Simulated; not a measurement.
# S8Al4Li4, r2SCAN: a self-consistent calculation at fixed positions

Program: an electronic-structure code (development build), plane waves with its own PAW datasets. The cell is a known structure type with other elements put in, then strained and with its atoms displaced. It was generated, and needn't be a real material.

## Input

Lengths are in Å, energies in eV and positions fractional. Keys for the starting density, mixing and convergence are left out.

```yaml
crystal:
  lattice:
    - [6.5238, 0.007175, 0.13902]
    - [0.008693, 7.935859, 0.206556]
    - [0.132924, 0.163019, 6.34365]
  atoms:
    - { symbol: S, position: [0.069488, 0.112709, 0.638504] }
    - { symbol: S, position: [0.947101, 0.876257, 0.140455] }
    - { symbol: S, position: [0.4318, 0.609361, 0.131236] }
    - { symbol: S, position: [0.559833, 0.383847, 0.639207] }
    - { symbol: S, position: [0.407032, 0.150101, 0.107602] }
    - { symbol: S, position: [0.600986, 0.8658, 0.622875] }
    - { symbol: S, position: [0.098493, 0.631846, 0.607196] }
    - { symbol: S, position: [0.908664, 0.367304, 0.112421] }
    - { symbol: Al, position: [0.076733, 0.123887, 0.998372] }
    - { symbol: Al, position: [0.929035, 0.874284, 0.511041] }
    - { symbol: Al, position: [0.426057, 0.62584, 0.498489] }
    - { symbol: Al, position: [0.574175, 0.376596, 0.995058] }
    - { symbol: Li, position: [0.085329, 0.628169, 0.003487] }
    - { symbol: Li, position: [0.926941, 0.382749, 0.505313] }
    - { symbol: Li, position: [0.422192, 0.116759, 0.494449] }
    - { symbol: Li, position: [0.587354, 0.87833, 0.999295] }
kpoints:
  mp_grid: { grid: [3, 3, 3], shift: [0.0, 0.5, 0.0] }
magnetization:
  spin_polarized: false
scf:
  occupations: { method: fermi_dirac, width: 0.1433 }
  lower_state_search: "off"
hamiltonian:
  pseudopotentials: { kind: paw }
  xc: r2scan
basis:
  ecutwfc: 500
```

## Result

- Free energy: -10251.8193 eV per cell, -640.7387 eV per atom (its zero depends on the PAW datasets)
- Energy extrapolated to zero smearing: -10251.8193 eV per cell
- Valence electrons: 72
- k-points at the start of the run: 14
- Spin: not polarised

Electrons near each atom are the smooth valence density's integral over a sphere (radii in Å: S 1.32, Al 1.40, Li 1.40). The spheres may overlap, only waves up to 11 Å⁻¹ are summed, and the values aren't ionic charges.

| Atom | Electrons |
|---|---|
| S 1 | 5.48 |
| S 2 | 5.47 |
| S 3 | 5.48 |
| S 4 | 5.49 |
| S 5 | 5.52 |
| S 6 | 5.47 |
| S 7 | 5.51 |
| S 8 | 5.43 |
| Al 9 | 2.29 |
| Al 10 | 2.34 |
| Al 11 | 2.29 |
| Al 12 | 2.47 |
| Li 13 | 2.87 |
| Li 14 | 2.77 |
| Li 15 | 2.79 |
| Li 16 | 2.75 |

Long-wave Fourier components of the smooth valence density, as the integral over the cell of the density times exp(-iG·r), in electrons:

| h k l | d, Å | Re | Im |
|---|---|---|---|
| 0 1 0 | 7.928 | -0.72 | -0.05 |
| 1 0 0 | 6.519 | 0.18 | -0.83 |
| 0 0 1 | 6.333 | 0.41 | 0.49 |
| 0 1 1 | 5.078 | -0.13 | 0.12 |
| 1 1 0 | 5.037 | 0.47 | 1.20 |
| 1 -1 0 | 5.034 | 1.00 | -0.50 |
| 0 1 -1 | 4.828 | -0.56 | -0.86 |
| 1 0 1 | 4.641 | -0.79 | -0.59 |
| 1 0 -1 | 4.450 | 0.02 | 0.50 |
| 1 1 1 | 4.074 | 0.62 | 0.14 |
| 0 2 0 | 3.964 | -0.05 | 0.26 |
| 1 -1 -1 | 3.941 | 1.10 | -0.14 |
| 1 -1 1 | 3.940 | -0.50 | 0.34 |
| 1 1 -1 | 3.822 | 0.01 | 0.78 |

This state isn't known to be the ground state.
